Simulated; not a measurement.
# Zn2Te2Co4H8, PBE: a self-consistent calculation at fixed positions

Program: an electronic-structure code (development build), plane waves with its own PAW datasets. The cell is disordered. It was generated, and needn't be a real material.

## Input

Lengths are in Å, energies in eV and positions fractional. Keys for the starting density, mixing and convergence are left out.

```yaml
crystal:
  lattice:
    - [5.171726, 0.456034, -1.464364]
    - [-0.78321, 6.934984, -1.068245]
    - [0.507498, -0.691423, 6.44212]
  atoms:
    - { symbol: Zn, position: [0.503516, 0.964919, 0.613573] }
    - { symbol: Zn, position: [0.792302, 0.80561, 0.143887] }
    - { symbol: Te, position: [0.733415, 0.37321, 0.11319] }
    - { symbol: Te, position: [0.241918, 0.841372, 0.927576] }
    - { symbol: Co, position: [0.593736, 0.405703, 0.552195] }
    - { symbol: Co, position: [0.191279, 0.266541, 0.912973] }
    - { symbol: H, position: [0.935105, 0.227714, 0.59073] }
    - { symbol: H, position: [0.43398, 0.614578, 0.106798] }
    - { symbol: H, position: [0.88094, 0.040714, 0.98721] }
    - { symbol: H, position: [0.269558, 0.83662, 0.286191] }
    - { symbol: Co, position: [0.147409, 0.147001, 0.323487] }
    - { symbol: Co, position: [0.141185, 0.628157, 0.450386] }
    - { symbol: H, position: [0.923627, 0.61653, 0.7082] }
    - { symbol: H, position: [0.780008, 0.213506, 0.760387] }
    - { symbol: H, position: [0.799332, 0.811821, 0.794051] }
    - { symbol: H, position: [0.527048, 0.589455, 0.87348] }
kpoints:
  mp_grid: { grid: [4, 3, 3], shift: [0.5, 0.0, 0.0] }
magnetization:
  spin_polarized: false
scf:
  occupations: { method: fermi_dirac }
  lower_state_search: "off"
hamiltonian:
  pseudopotentials: { kind: paw }
  xc: pbe
basis:
  ecutwfc: 420
```

## Result

- Free energy: -41211.4207 eV per cell, -2575.7138 eV per atom (its zero depends on the PAW datasets)
- Energy extrapolated to zero smearing: -41211.0903 eV per cell
- Valence electrons: 132
- k-points at the start of the run: 18
- Spin: not polarised

Electrons near each atom are the smooth valence density's integral over a sphere (radii in Å: Zn 1.40, Te 1.40, Co 1.39, H 0.66). The spheres may overlap, only waves up to 11 Å⁻¹ are summed, and the values aren't ionic charges.

| Atom | Electrons |
|---|---|
| Zn 1 | 10.86 |
| Zn 2 | 10.92 |
| Te 3 | 13.91 |
| Te 4 | 13.94 |
| Co 5 | 15.91 |
| Co 6 | 15.96 |
| H 7 | 0.51 |
| H 8 | 0.52 |
| H 9 | 0.50 |
| H 10 | 0.52 |
| Co 11 | 15.99 |
| Co 12 | 15.95 |
| H 13 | 0.51 |
| H 14 | 0.52 |
| H 15 | 0.52 |
| H 16 | 0.52 |

Long-wave Fourier components of the smooth valence density, as its integral over the cell times exp(-iG·r), in electrons:

| h k l | d, Å | Re | Im |
|---|---|---|---|
| 0 1 0 | 6.807 | -4.07 | -10.1 |
| 0 0 1 | 6.136 | -0.83 | -7.61 |
| 0 1 -1 | 5.311 | 11.3 | -4.23 |
| 1 0 0 | 5.278 | 4.03 | -17.6 |
| 1 0 -1 | 4.483 | 2.80 | 19.0 |
| 1 -1 0 | 4.250 | 1.84 | -16.8 |
| 1 1 0 | 4.097 | 2.52 | -13.4 |
| 1 1 -1 | 4.058 | -2.62 | -13.7 |
| 0 1 1 | 4.054 | 9.40 | 0.06 |
| 1 0 1 | 3.647 | 16.9 | -15.6 |
| 1 -1 -1 | 3.494 | 15.7 | 15.7 |
| 1 -1 1 | 3.493 | 10.7 | -7.46 |
| 0 2 0 | 3.403 | -16.4 | 16.4 |
| 0 2 -1 | 3.381 | -11.6 | 18.5 |

This state isn't known to be the ground state.
